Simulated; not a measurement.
# NiTiSb, PBE: a self-consistent calculation at fixed positions

Program: an electronic-structure code (development build), plane waves with its own PAW datasets. The cell matches entry 1539550 of the Crystallography Open Database, at 1.015 times its volume per atom.

## Input

Lengths are in Å, energies in eV and positions fractional. Keys for the starting density, mixing and convergence are left out.

```yaml
crystal:
  lattice:
    - [0.0, 2.953486, 2.953486]
    - [2.953486, 0.0, 2.953486]
    - [2.953486, 2.953486, 0.0]
  atoms:
    - { symbol: Ni, position: [0.0, 0.0, 0.0] }
    - { symbol: Ti, position: [0.25, 0.25, 0.25] }
    - { symbol: Sb, position: [0.75, 0.75, 0.75] }
kpoints:
  mp_grid: { grid: [5, 5, 5], shift: [0.0, 0.0, 0.0] }
magnetization:
  spin_polarized: false
scf:
  occupations: { method: fermi_dirac }
  lower_state_search: "off"
hamiltonian:
  pseudopotentials: { kind: paw }
  xc: pbe
basis:
  ecutwfc: 420
```

## Result

- Free energy: -14825.4008 eV per cell, -4941.8003 eV per atom (its zero depends on the PAW datasets)
- Energy extrapolated to zero smearing: -14825.3498 eV per cell
- Valence electrons: 45
- k-points at the start of the run: 10
- Spin: not polarised

Electrons near each atom are the smooth valence density's integral over a sphere (radii in Å: Ni 1.38, Ti 1.40, Sb 1.40). The spheres may overlap, only waves up to 11 Å⁻¹ are summed, and the values aren't ionic charges.

| Atom | Electrons |
|---|---|
| Ni 1 | 18.10 |
| Ti 2 | 11.01 |
| Sb 3 | 13.45 |

Long-wave Fourier components of the smooth valence density, as its integral over the cell times exp(-iG·r), in electrons:

| h k l | d, Å | Re | Im |
|---|---|---|---|
| 0 1 0 | 3.410 | 14.4 | 1.80 |
| 1 0 0 | 3.410 | 14.4 | 1.80 |
| 0 0 1 | 3.410 | 14.4 | 1.80 |
| 1 1 1 | 3.410 | 14.4 | -1.80 |
| 0 1 1 | 2.954 | -2.39 | 0.00 |
| 1 0 1 | 2.954 | -2.39 | 0.00 |
| 1 1 0 | 2.954 | -2.39 | 0.00 |
| 0 1 -1 | 2.088 | 22.1 | 0.00 |
| 1 0 -1 | 2.088 | 22.1 | 0.00 |
| 1 1 2 | 2.088 | 22.1 | 0.00 |
| 1 2 1 | 2.088 | 22.1 | 0.00 |
| 1 -1 0 | 2.088 | 22.1 | 0.00 |
| 2 1 1 | 2.088 | 22.1 | 0.00 |
| 0 2 1 | 1.781 | 9.32 | -0.92 |

This state isn't known to be the ground state.
